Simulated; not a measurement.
# Yb2O2Br2, r2SCANh: a self-consistent calculation at fixed positions

Program: an electronic-structure code (development build), plane waves with its own PAW datasets. The cell is a known structure type with other elements put in, at an estimated volume. It was generated, and needn't be a real material.

## Input

Lengths are in Å, energies in eV and positions fractional. Keys for the starting density, mixing and convergence are left out.

```yaml
crystal:
  lattice:
    - [3.954611, 0.0, 0.0]
    - [0.0, 3.954611, 0.0]
    - [0.0, 0.0, 7.260377]
  atoms:
    - { symbol: Yb, position: [0.25, 0.25, 0.15763], spin: 1.0 }
    - { symbol: Yb, position: [0.75, 0.75, 0.84237], spin: 1.0 }
    - { symbol: O, position: [0.75, 0.25, 0.0], spin: 0.0 }
    - { symbol: O, position: [0.25, 0.75, 0.0], spin: 0.0 }
    - { symbol: Br, position: [0.25, 0.25, 0.64087], spin: 0.0 }
    - { symbol: Br, position: [0.75, 0.75, 0.35913], spin: 0.0 }
kpoints:
  mp_grid: { grid: [3, 3, 2], shift: [0, 0, 0] }
magnetization:
  spin_polarized: true
scf:
  occupations: { method: methfessel_paxton, width: 0.0506 }
hamiltonian:
  pseudopotentials: { kind: paw }
  xc: r2scanh
basis:
  ecutwfc: 500
```

## Result

The hybrid ran on the mesh above. Its free energy and density were then corrected to a 5×5×3 mesh, by adding the change that an r2SCAN run showed between the two meshes.

- Free energy: -34341.3155 eV per cell, -5723.5526 eV per atom (its zero depends on the PAW datasets)
- Valence electrons: 74
- k-points at the start of the run: 6
- Spin: collinear
- Total spin moment of the cell: about 2.0 μB

Electrons near each atom are the smooth valence density's integral over a sphere (radii in Å: Yb 1.40, O 0.95, Br 1.40). The spheres may overlap, only waves up to 11 Å⁻¹ are summed, and the values aren't ionic charges. The spin moments are the program's own, from other spheres that don't overlap.

| Atom | Electrons | Spin moment, μB |
|---|---|---|
| Yb 1 | 21.82 | 0.96 |
| Yb 2 | 21.82 | 0.96 |
| O 3 | 5.76 | 0.03 |
| O 4 | 5.76 | 0.03 |
| Br 5 | 6.17 | 0.00 |
| Br 6 | 6.17 | 0.00 |

Long-wave Fourier components of the smooth valence density, as its integral over the cell times exp(-iG·r), in electrons:

| h k l | d, Å | Re | Im |
|---|---|---|---|
| 0 0 1 | 7.260 | 28.1 | 0.00 |
| 0 0 2 | 3.630 | -5.56 | 0.00 |
| 0 1 1 | 3.473 | -23.6 | 0.00 |
| 0 1 -1 | 3.473 | 23.6 | 0.00 |
| 1 0 1 | 3.473 | -23.6 | 0.00 |
| 1 0 -1 | 3.473 | 23.6 | 0.00 |
| 1 1 0 | 2.796 | -27.3 | 0.00 |
| 1 -1 0 | 2.796 | 27.3 | 0.00 |
| 0 1 2 | 2.674 | -32.2 | 0.00 |
| 0 1 -2 | 2.674 | 32.2 | 0.00 |
| 1 0 2 | 2.674 | -32.2 | 0.00 |
| 1 0 -2 | 2.674 | 32.2 | 0.00 |
| 1 1 1 | 2.610 | -5.29 | 0.00 |
| 1 1 -1 | 2.610 | -5.29 | 0.00 |

This state isn't known to be the ground state.
